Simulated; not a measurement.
# Fe2Dy2Ge2, PBE: a self-consistent calculation at fixed positions

Program: an electronic-structure code (development build), plane waves with its own PAW datasets. The cell is disordered. It was generated, and needn't be a real material.

## Input

Lengths are in Å, energies in eV and positions fractional. Keys for the starting density, mixing and convergence are left out.

```yaml
crystal:
  lattice:
    - [4.937844, 0.240985, -1.14445]
    - [-0.312943, 4.674883, 0.14453]
    - [-0.413838, -0.399183, 5.824417]
  atoms:
    - { symbol: Fe, position: [0.776458, 0.904688, 0.083825] }
    - { symbol: Fe, position: [0.379312, 0.491859, 0.50429] }
    - { symbol: Dy, position: [0.844488, 0.932342, 0.600848] }
    - { symbol: Dy, position: [0.335687, 0.318204, 0.006038] }
    - { symbol: Ge, position: [0.263657, 0.980182, 0.373513] }
    - { symbol: Ge, position: [0.787549, 0.445527, 0.857068] }
kpoints:
  mp_grid: { grid: [4, 4, 3], shift: [0.5, 0.0, 0.5] }
magnetization:
  spin_polarized: false
scf:
  occupations: { method: fermi_dirac }
  lower_state_search: "off"
hamiltonian:
  pseudopotentials: { kind: paw }
  xc: pbe
basis:
  ecutwfc: 420
```

## Result

- Free energy: -38753.1931 eV per cell, -6458.8655 eV per atom (its zero depends on the PAW datasets)
- Energy extrapolated to zero smearing: -38752.3802 eV per cell
- Valence electrons: 100
- k-points at the start of the run: 24
- Spin: not polarised

Electrons near each atom are the smooth valence density's integral over a sphere (radii in Å: Fe 1.40, Dy 1.40, Ge 1.40). The spheres may overlap, only waves up to 11 Å⁻¹ are summed, and the values aren't ionic charges.

| Atom | Electrons |
|---|---|
| Fe 1 | 15.39 |
| Fe 2 | 15.52 |
| Dy 3 | 17.95 |
| Dy 4 | 17.99 |
| Ge 5 | 13.07 |
| Ge 6 | 13.15 |

Long-wave Fourier components of the smooth valence density, as its integral over the cell times exp(-iG·r), in electrons:

| h k l | d, Å | Re | Im |
|---|---|---|---|
| 0 0 1 | 5.585 | 0.38 | 3.45 |
| 1 0 0 | 4.843 | -5.29 | 3.47 |
| 0 1 0 | 4.682 | 6.12 | -3.44 |
| 1 0 -1 | 4.356 | 17.3 | 5.14 |
| 0 1 -1 | 3.664 | -11.9 | -1.00 |
| 0 1 1 | 3.516 | -5.02 | -26.8 |
| 1 -1 0 | 3.428 | 35.4 | 3.66 |
| 1 1 0 | 3.308 | -0.67 | 23.7 |
| 1 0 1 | 3.216 | -16.0 | 17.0 |
| 1 1 -1 | 3.190 | -19.8 | -2.90 |
| 1 -1 -1 | 3.189 | 0.80 | -5.14 |
| 1 0 -2 | 2.807 | -29.8 | -5.59 |
| 0 0 2 | 2.792 | 29.7 | -4.13 |
| 1 -1 1 | 2.712 | -0.37 | -5.62 |

This state isn't known to be the ground state.
